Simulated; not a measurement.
# Bi4Zr2S6, r2SCAN: a self-consistent calculation at fixed positions

Program: an electronic-structure code (development build), plane waves with its own PAW datasets. The cell is a known structure type with other elements put in, at an estimated volume. It was generated, and needn't be a real material.

## Input

Lengths are in Å, energies in eV and positions fractional. Keys for the starting density, mixing and convergence are left out.

```yaml
crystal:
  lattice:
    - [8.011939, 0.0, 0.0]
    - [0.0, 3.81078, 0.0]
    - [-1.353191, 0.0, 10.311858]
  atoms:
    - { symbol: Bi, position: [0.06374, 0.25, 0.66029] }
    - { symbol: Bi, position: [0.93626, 0.75, 0.33971] }
    - { symbol: Bi, position: [0.75009, 0.25, 0.00227] }
    - { symbol: Bi, position: [0.24991, 0.75, 0.99773] }
    - { symbol: Zr, position: [0.41111, 0.25, 0.33548] }
    - { symbol: Zr, position: [0.58889, 0.75, 0.66452] }
    - { symbol: S, position: [0.1362, 0.25, 0.1927] }
    - { symbol: S, position: [0.8638, 0.75, 0.8073] }
    - { symbol: S, position: [0.4565, 0.25, 0.7868] }
    - { symbol: S, position: [0.5435, 0.75, 0.2132] }
    - { symbol: S, position: [0.6888, 0.25, 0.51506] }
    - { symbol: S, position: [0.3112, 0.75, 0.48494] }
kpoints:
  mp_grid: { grid: [3, 5, 2], shift: [0.5, 0.5, 0.5] }
magnetization:
  spin_polarized: false
scf:
  occupations: { method: fermi_dirac, width: 0.0215 }
  lower_state_search: "off"
hamiltonian:
  pseudopotentials: { kind: paw }
  xc: r2scan
basis:
  ecutwfc: 500
```

## Result

- Free energy: -63476.1934 eV per cell, -5289.6828 eV per atom (its zero depends on the PAW datasets)
- Energy extrapolated to zero smearing: -63476.1857 eV per cell
- Valence electrons: 120
- k-points at the start of the run: 9
- Spin: not polarised

Electrons near each atom are the smooth valence density's integral over a sphere (radii in Å: Bi 1.40, Zr 1.40, S 1.32). The spheres may overlap, only waves up to 11 Å⁻¹ are summed, and the values aren't ionic charges.

| Atom | Electrons |
|---|---|
| Bi 1 | 12.60 |
| Bi 2 | 12.60 |
| Bi 3 | 12.59 |
| Bi 4 | 12.59 |
| Zr 5 | 9.90 |
| Zr 6 | 9.90 |
| S 7 | 5.29 |
| S 8 | 5.29 |
| S 9 | 5.33 |
| S 10 | 5.33 |
| S 11 | 5.39 |
| S 12 | 5.39 |

Long-wave Fourier components of the smooth valence density, as its integral over the cell times exp(-iG·r), in electrons:

| h k l | d, Å | Re | Im |
|---|---|---|---|
| 0 0 1 | 10.312 | -2.98 | 0.00 |
| 1 0 0 | 7.944 | -0.45 | 0.00 |
| 1 0 -1 | 6.731 | 5.72 | 0.00 |
| 1 0 1 | 5.931 | -5.50 | 0.00 |
| 0 0 2 | 5.156 | -1.31 | 0.00 |
| 1 0 -2 | 4.607 | -0.89 | 0.00 |
| 1 0 2 | 4.089 | -2.69 | 0.00 |
| 2 0 0 | 3.972 | 0.57 | 0.00 |
| 2 0 -1 | 3.880 | -37.6 | 0.00 |
| 0 1 1 | 3.575 | 4.35 | 0.00 |
| 0 1 -1 | 3.575 | -4.35 | 0.00 |
| 2 0 1 | 3.555 | -9.91 | 0.00 |
| 0 0 3 | 3.437 | 32.9 | 0.00 |
| 1 1 0 | 3.436 | 3.10 | 0.00 |

This state isn't known to be the ground state.
